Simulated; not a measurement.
# CsCe2F7, r2SCAN: a self-consistent calculation at fixed positions

Program: an electronic-structure code (development build), plane waves with its own PAW datasets. The cell is a known structure type with other elements put in, at an estimated volume. It was generated, and needn't be a real material.

## Input

Lengths are in Å, energies in eV and positions fractional. Keys for the starting density, mixing and convergence are left out.

```yaml
crystal:
  lattice:
    - [6.81650925, 0.0, 0.0]
    - [0.0, 4.40337293, 0.0]
    - [-2.93926424, 0.0, 6.04243641]
  atoms:
    - { symbol: Cs, position: [0.5, 0.5, 0.0], spin: 0.0 }
    - { symbol: Ce, position: [0.1922, 0.0, 0.3088], spin: 1.0 }
    - { symbol: Ce, position: [0.8078, 0.0, 0.6912], spin: -1.0 }
    - { symbol: F, position: [0.543, 0.0, 0.329], spin: 0.0 }
    - { symbol: F, position: [0.457, 0.0, 0.671], spin: 0.0 }
    - { symbol: F, position: [0.1674, 0.0, 0.9546], spin: 0.0 }
    - { symbol: F, position: [0.8326, 0.0, 0.0454], spin: 0.0 }
    - { symbol: F, position: [0.2112, 0.5, 0.2932], spin: 0.0 }
    - { symbol: F, position: [0.7888, 0.5, 0.7068], spin: 0.0 }
    - { symbol: F, position: [0.0, 0.8928, 0.5], spin: 0.0 }
kpoints:
  mp_grid: { grid: [3, 4, 3], shift: [0.5, 0.0, 0.0] }
magnetization:
  spin_polarized: true
scf:
  occupations: { method: fermi_dirac }
hamiltonian:
  pseudopotentials: { kind: paw }
  xc: r2scan
basis:
  ecutwfc: 500
```

## Result

- Free energy: -24553.5822 eV per cell, -2455.3582 eV per atom (its zero depends on the PAW datasets)
- Energy extrapolated to zero smearing: -24553.5778 eV per cell
- Valence electrons: 82
- k-points at the start of the run: 19
- Spin: collinear
- Total spin moment of the cell: about 0.0 μB

Electrons near each atom are the smooth valence density's integral over a sphere (radii in Å: Cs 1.40, Ce 1.40, F 0.96). The spheres may overlap, only waves up to 11 Å⁻¹ are summed, and the values aren't ionic charges. The spin moments are the program's own, from other spheres that don't overlap.

| Atom | Electrons | Spin moment, μB |
|---|---|---|
| Cs 1 | 6.69 | 0.00 |
| Ce 2 | 9.48 | 0.92 |
| Ce 3 | 9.48 | -0.92 |
| F 4 | 6.77 | 0.00 |
| F 5 | 6.77 | 0.00 |
| F 6 | 6.77 | 0.00 |
| F 7 | 6.77 | 0.00 |
| F 8 | 6.79 | -0.01 |
| F 9 | 6.79 | 0.01 |
| F 10 | 6.78 | 0.00 |

Long-wave Fourier components of the smooth valence density, as its integral over the cell times exp(-iG·r), in electrons:

| h k l | d, Å | Re | Im |
|---|---|---|---|
| 1 0 0 | 6.130 | 3.41 | 0.00 |
| 0 0 1 | 6.042 | -3.67 | 0.00 |
| 1 0 -1 | 5.737 | 17.6 | 0.00 |
| 0 1 0 | 4.403 | 27.4 | 4.03 |
| 1 0 1 | 3.589 | -17.0 | 0.00 |
| 1 1 0 | 3.576 | 4.48 | 3.79 |
| 1 -1 0 | 3.576 | 4.48 | -3.79 |
| 0 1 1 | 3.559 | -4.00 | -3.78 |
| 0 1 -1 | 3.559 | -4.00 | -3.78 |
| 1 1 -1 | 3.493 | 2.94 | -3.78 |
| 1 -1 -1 | 3.493 | 2.94 | 3.78 |
| 2 0 -1 | 3.398 | 7.83 | 0.00 |
| 1 0 -2 | 3.353 | -7.73 | 0.00 |
| 2 0 0 | 3.065 | -4.46 | 0.00 |

This state isn't known to be the ground state. An open f shell has many self-consistent states, and a run often ends in a higher one.
